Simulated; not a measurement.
# N4H8MnBr2, r2SCAN: a self-consistent calculation at fixed positions

Program: an electronic-structure code (development build), plane waves with its own PAW datasets. The cell is a known structure type with other elements put in, then strained and with its atoms displaced. It was generated, and needn't be a real material.

## Input

Lengths are in Å, energies in eV and positions fractional. Keys for the starting density, mixing and convergence are left out.

```yaml
crystal:
  lattice:
    - [4.549582, 4.028643, -0.058057]
    - [4.632941, -4.123138, 0.033188]
    - [1.170718, 0.035161, -4.199752]
  atoms:
    - { symbol: "N", position: [0.247187, 0.851079, 0.616947] }
    - { symbol: "N", position: [0.158394, 0.75356, 0.388238] }
    - { symbol: "N", position: [0.757858, 0.154983, 0.393697] }
    - { symbol: "N", position: [0.851107, 0.252567, 0.619128] }
    - { symbol: H, position: [0.32115, 0.991322, 0.496232] }
    - { symbol: H, position: [0.006501, 0.671499, 0.518113] }
    - { symbol: H, position: [0.664936, 0.012878, 0.51741] }
    - { symbol: H, position: [0.992274, 0.323333, 0.479359] }
    - { symbol: Mn, position: [0.999147, 0.003574, 0.001424] }
    - { symbol: Br, position: [0.287273, 0.287052, 0.998002] }
    - { symbol: Br, position: [0.711885, 0.718552, 0.001454] }
    - { symbol: H, position: [0.369225, 0.725016, 0.712923] }
    - { symbol: H, position: [0.278067, 0.63236, 0.286721] }
    - { symbol: H, position: [0.631353, 0.272913, 0.29079] }
    - { symbol: H, position: [0.729296, 0.370204, 0.706335] }
kpoints:
  mp_grid: { grid: [3, 3, 4], shift: [0.5, 0.5, 0.5] }
magnetization:
  spin_polarized: false
scf:
  occupations: { method: fermi_dirac }
  lower_state_search: "off"
hamiltonian:
  pseudopotentials: { kind: paw }
  xc: r2scan
basis:
  ecutwfc: 500
```

## Result

- Free energy: -11158.8797 eV per cell, -743.9253 eV per atom (its zero depends on the PAW datasets)
- Energy extrapolated to zero smearing: -11158.7509 eV per cell
- Valence electrons: 57
- k-points at the start of the run: 18
- Spin: not polarised

Electrons near each atom are the smooth valence density's integral over a sphere (radii in Å: N 1.02, H 0.66, Mn 1.40, Br 1.40). The spheres may overlap, only waves up to 11 Å⁻¹ are summed, and the values aren't ionic charges.

| Atom | Electrons |
|---|---|
| N 1 | 5.35 |
| N 2 | 5.31 |
| N 3 | 5.29 |
| N 4 | 5.39 |
| H 5 | 0.95 |
| H 6 | 0.83 |
| H 7 | 0.84 |
| H 8 | 0.94 |
| Mn 9 | 14.12 |
| Br 10 | 6.12 |
| Br 11 | 6.12 |
| H 12 | 0.82 |
| H 13 | 0.86 |
| H 14 | 0.82 |
| H 15 | 0.92 |

Long-wave Fourier components of the smooth valence density, as its integral over the cell times exp(-iG·r), in electrons:

| h k l | d, Å | Re | Im |
|---|---|---|---|
| 0 1 0 | 6.069 | 15.9 | -0.38 |
| 1 0 0 | 5.915 | 15.7 | -0.11 |
| 1 1 0 | 4.418 | 18.8 | -0.71 |
| 0 0 1 | 4.196 | 5.58 | 0.29 |
| 1 -1 0 | 4.074 | 4.62 | 0.55 |
| 1 0 1 | 3.795 | 6.39 | 0.09 |
| 0 1 1 | 3.763 | 6.82 | -0.06 |
| 1 1 1 | 3.564 | 2.38 | 0.04 |
| 0 1 -1 | 3.206 | 5.27 | -0.12 |
| 1 0 -1 | 3.141 | 5.28 | 0.05 |
| 0 2 0 | 3.034 | -4.64 | 0.02 |
| 2 0 0 | 2.957 | -4.29 | 0.44 |
| 1 -1 1 | 2.957 | 25.4 | 0.08 |
| 1 -1 -1 | 2.891 | 24.5 | 0.68 |

This state isn't known to be the ground state.
